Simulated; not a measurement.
# Sr2MoFeO6, PBE: a self-consistent calculation at fixed positions

Program: an electronic-structure code (development build), plane waves with its own PAW datasets. The cell is strained, with displaced atoms. It was generated, and needn't be a real material.

## Input

Lengths are in Å, energies in eV and positions fractional. Keys for the starting density, mixing and convergence are left out.

```yaml
crystal:
  lattice:
    - [0.021146, 5.594938, -0.042671]
    - [5.669493, 0.021146, 0.204288]
    - [2.700382, 2.838316, -3.892577]
  atoms:
    - { symbol: Sr, position: [0.803794, 0.280826, 0.448442] }
    - { symbol: Sr, position: [0.242497, 0.734174, 0.532184] }
    - { symbol: Mo, position: [0.477803, 0.488275, 0.997862] }
    - { symbol: Fe, position: [0.02785, 0.976486, 0.019052] }
    - { symbol: O, position: [0.238938, 0.253279, 0.507969] }
    - { symbol: O, position: [0.730553, 0.728069, 0.515482] }
    - { symbol: O, position: [0.232137, 0.258688, 0.010521] }
    - { symbol: O, position: [0.256868, 0.737565, 0.01136] }
    - { symbol: O, position: [0.742438, 0.756753, 0.998824] }
    - { symbol: O, position: [0.73846, 0.255295, 0.017928] }
kpoints:
  mp_grid: { grid: [4, 4, 5], shift: [0.0, 0.5, 0.0] }
magnetization:
  spin_polarized: false
scf:
  occupations: { method: fermi_dirac }
  lower_state_search: "off"
hamiltonian:
  pseudopotentials: { kind: paw }
  xc: pbe
basis:
  ecutwfc: 420
```

## Result

- Free energy: -19935.8589 eV per cell, -1993.5859 eV per atom (its zero depends on the PAW datasets)
- Energy extrapolated to zero smearing: -19935.8351 eV per cell
- Valence electrons: 86
- k-points at the start of the run: 40
- Spin: not polarised

Electrons near each atom are the smooth valence density's integral over a sphere (radii in Å: Sr 1.40, Mo 1.40, Fe 1.40, O 0.95). The spheres may overlap, only waves up to 11 Å⁻¹ are summed, and the values aren't ionic charges.

| Atom | Electrons |
|---|---|
| Sr 1 | 8.08 |
| Sr 2 | 8.03 |
| Mo 3 | 13.62 |
| Fe 4 | 16.19 |
| O 5 | 5.66 |
| O 6 | 5.72 |
| O 7 | 5.78 |
| O 8 | 5.78 |
| O 9 | 5.62 |
| O 10 | 5.65 |

Long-wave Fourier components of the smooth valence density, as the integral over the cell of the density times exp(-iG·r), in electrons:

| h k l | d, Å | Re | Im |
|---|---|---|---|
| 0 1 0 | 4.772 | -0.57 | 1.26 |
| 1 0 1 | 4.606 | 3.26 | -5.36 |
| 1 0 0 | 4.538 | 5.11 | -4.03 |
| 0 1 1 | 4.456 | 1.04 | -0.35 |
| 1 1 1 | 3.995 | 20.1 | 2.14 |
| 0 0 1 | 3.965 | 20.7 | -2.63 |
| 1 -1 0 | 3.962 | 19.8 | -0.47 |
| 1 -1 1 | 2.893 | 17.2 | -2.47 |
| 1 1 0 | 2.872 | 17.6 | -1.67 |
| 0 2 1 | 2.829 | 17.8 | 4.67 |
| 2 0 1 | 2.797 | 16.0 | -4.45 |
| 1 1 2 | 2.760 | 16.6 | -2.85 |
| 1 -1 -1 | 2.720 | 16.5 | -3.39 |
| 0 1 -1 | 2.465 | 7.29 | 2.09 |

This state isn't known to be the ground state. Spin polarisation was switched off, and a magnetic state may lie much lower.
